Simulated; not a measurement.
# B4COBr6, a composed functional: a self-consistent calculation at fixed positions

Program: an electronic-structure code (development build), plane waves with its own PAW datasets. The cell is a known structure type with other elements put in, at an estimated volume. It was generated, and needn't be a real material.

## Input

Lengths are in Å, energies in eV and positions fractional. Keys for the starting density, mixing and convergence are left out.

```yaml
crystal:
  lattice:
    - [5.854177, 3.379913, 2.655297]
    - [-5.854177, 3.379913, 2.655297]
    - [0.0, -6.759827, 2.655297]
  atoms:
    - { symbol: B, position: [0.3011, 0.301, 0.3011] }
    - { symbol: B, position: [0.3183, 0.3183, 0.0671] }
    - { symbol: B, position: [0.0671, 0.3183, 0.3183] }
    - { symbol: B, position: [0.3183, 0.0671, 0.3183] }
    - { symbol: C, position: [0.5047, 0.5046, 0.5047] }
    - { symbol: O, position: [0.6484, 0.6483, 0.6484] }
    - { symbol: Br, position: [0.11823, 0.11824, 0.79823] }
    - { symbol: Br, position: [0.79823, 0.11823, 0.11824] }
    - { symbol: Br, position: [0.11824, 0.79823, 0.11823] }
    - { symbol: Br, position: [0.5373, 0.5373, 0.0806] }
    - { symbol: Br, position: [0.0806, 0.5373, 0.5373] }
    - { symbol: Br, position: [0.5373, 0.0806, 0.5373] }
kpoints:
  mp_grid: { grid: [3, 3, 3], shift: [0.0, 0.0, 0.0] }
magnetization:
  spin_polarized: false
scf:
  occupations: { method: fermi_dirac }
  lower_state_search: "off"
hamiltonian:
  pseudopotentials: { kind: paw }
  xc: { exchange: { b88: 0.25, rpw86: 0.75 }, correlation: pbesol }
basis:
  ecutwfc: 420
```

## Result

- Free energy: -18376.3602 eV per cell, -1531.3634 eV per atom (its zero depends on the PAW datasets)
- Energy extrapolated to zero smearing: -18376.3602 eV per cell
- Valence electrons: 64
- k-points at the start of the run: 10
- Spin: not polarised

Electrons near each atom are the smooth valence density's integral over a sphere (radii in Å: B 1.15, C 1.06, O 0.95, Br 1.40). The spheres may overlap, only waves up to 11 Å⁻¹ are summed, and the values aren't ionic charges.

| Atom | Electrons |
|---|---|
| B 1 | 3.40 |
| B 2 | 3.22 |
| B 3 | 3.22 |
| B 4 | 3.22 |
| C 5 | 4.86 |
| O 6 | 5.96 |
| Br 7 | 6.26 |
| Br 8 | 6.26 |
| Br 9 | 6.26 |
| Br 10 | 6.26 |
| Br 11 | 6.26 |
| Br 12 | 6.26 |

Long-wave Fourier components of the smooth valence density, as its integral over the cell times exp(-iG·r), in electrons:

| h k l | d, Å | Re | Im |
|---|---|---|---|
| 0 0 1 | 6.264 | -3.28 | -5.65 |
| 1 0 0 | 6.264 | -3.28 | -5.65 |
| 0 1 0 | 6.264 | -3.28 | -5.66 |
| 1 0 -1 | 5.854 | 9.30 | 0.00 |
| 1 -1 0 | 5.854 | 9.30 | -0.01 |
| 0 1 -1 | 5.854 | 9.30 | 0.01 |
| 1 -1 -1 | 4.277 | 6.28 | -4.09 |
| 1 1 -1 | 4.277 | 6.28 | 4.09 |
| 1 -1 1 | 4.277 | 6.28 | 4.10 |
| 0 1 1 | 3.707 | 0.88 | -1.04 |
| 1 1 0 | 3.707 | 0.88 | -1.04 |
| 1 0 1 | 3.707 | 0.88 | -1.04 |
| 1 0 -2 | 3.454 | -13.7 | -2.01 |
| 2 0 -1 | 3.454 | -13.7 | 2.01 |

This state isn't known to be the ground state.
